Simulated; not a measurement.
# PbS, HSE06: a self-consistent calculation at fixed positions

Program: an electronic-structure code (development build), plane waves with its own PAW datasets. The cell is a known structure type with other elements put in, then strained and with its atoms displaced. It was generated, and needn't be a real material.

## Input

Lengths are in Å, energies in eV and positions fractional. Keys for the starting density, mixing and convergence are left out.

```yaml
crystal:
  lattice:
    - [-0.008627, 3.021111, 2.95487]
    - [2.976976, 0.068213, 2.878031]
    - [3.0818, 3.049095, -0.036611]
  atoms:
    - { symbol: Pb, position: [0.972449, 0.883479, 0.052006] }
    - { symbol: S, position: [0.495432, 0.456597, 0.534622] }
kpoints:
  mp_grid: { grid: [3, 4, 3], shift: [0, 0, 0] }
magnetization:
  spin_polarized: false
scf:
  occupations: { method: cold, width: 0.0201 }
hamiltonian:
  pseudopotentials: { kind: paw }
  xc: hse06
basis:
  ecutwfc: 420
```

## Result

The hybrid ran on the mesh above. Its free energy and density were then corrected to a 5×5×5 mesh, by adding the change that a PBE run showed between the two meshes.

- Free energy: -12813.6102 eV per cell, -6406.8051 eV per atom (its zero depends on the PAW datasets)
- Valence electrons: 20
- k-points at the start of the run: 19
- Spin: not polarised

Electrons near each atom are the smooth valence density's integral over a sphere (radii in Å: Pb 1.40, S 1.32). The spheres may overlap, only waves up to 11 Å⁻¹ are summed, and the values aren't ionic charges.

| Atom | Electrons |
|---|---|
| Pb 1 | 11.86 |
| S 2 | 5.28 |

Long-wave Fourier components of the smooth valence density, as its integral over the cell times exp(-iG·r), in electrons:

| h k l | d, Å | Re | Im |
|---|---|---|---|
| 0 0 1 | 3.515 | 4.84 | -2.02 |
| 1 0 0 | 3.474 | 5.07 | 1.36 |
| 1 1 1 | 3.458 | 3.84 | 4.35 |
| 0 1 0 | 3.356 | 3.14 | 4.68 |
| 0 1 1 | 3.031 | 9.66 | 3.10 |
| 1 0 1 | 3.000 | 10.0 | -1.65 |
| 1 1 0 | 2.933 | 6.99 | 6.42 |
| 1 1 2 | 2.167 | 5.87 | 1.08 |
| 1 0 -1 | 2.149 | 5.29 | 2.57 |
| 2 1 1 | 2.112 | 4.43 | 3.31 |
| 1 -1 0 | 2.098 | 4.91 | -2.72 |
| 0 1 -1 | 2.082 | 3.08 | 4.44 |
| 1 2 1 | 2.068 | 2.02 | 4.71 |
| 0 1 2 | 1.854 | 3.29 | 0.34 |

This state isn't known to be the ground state.
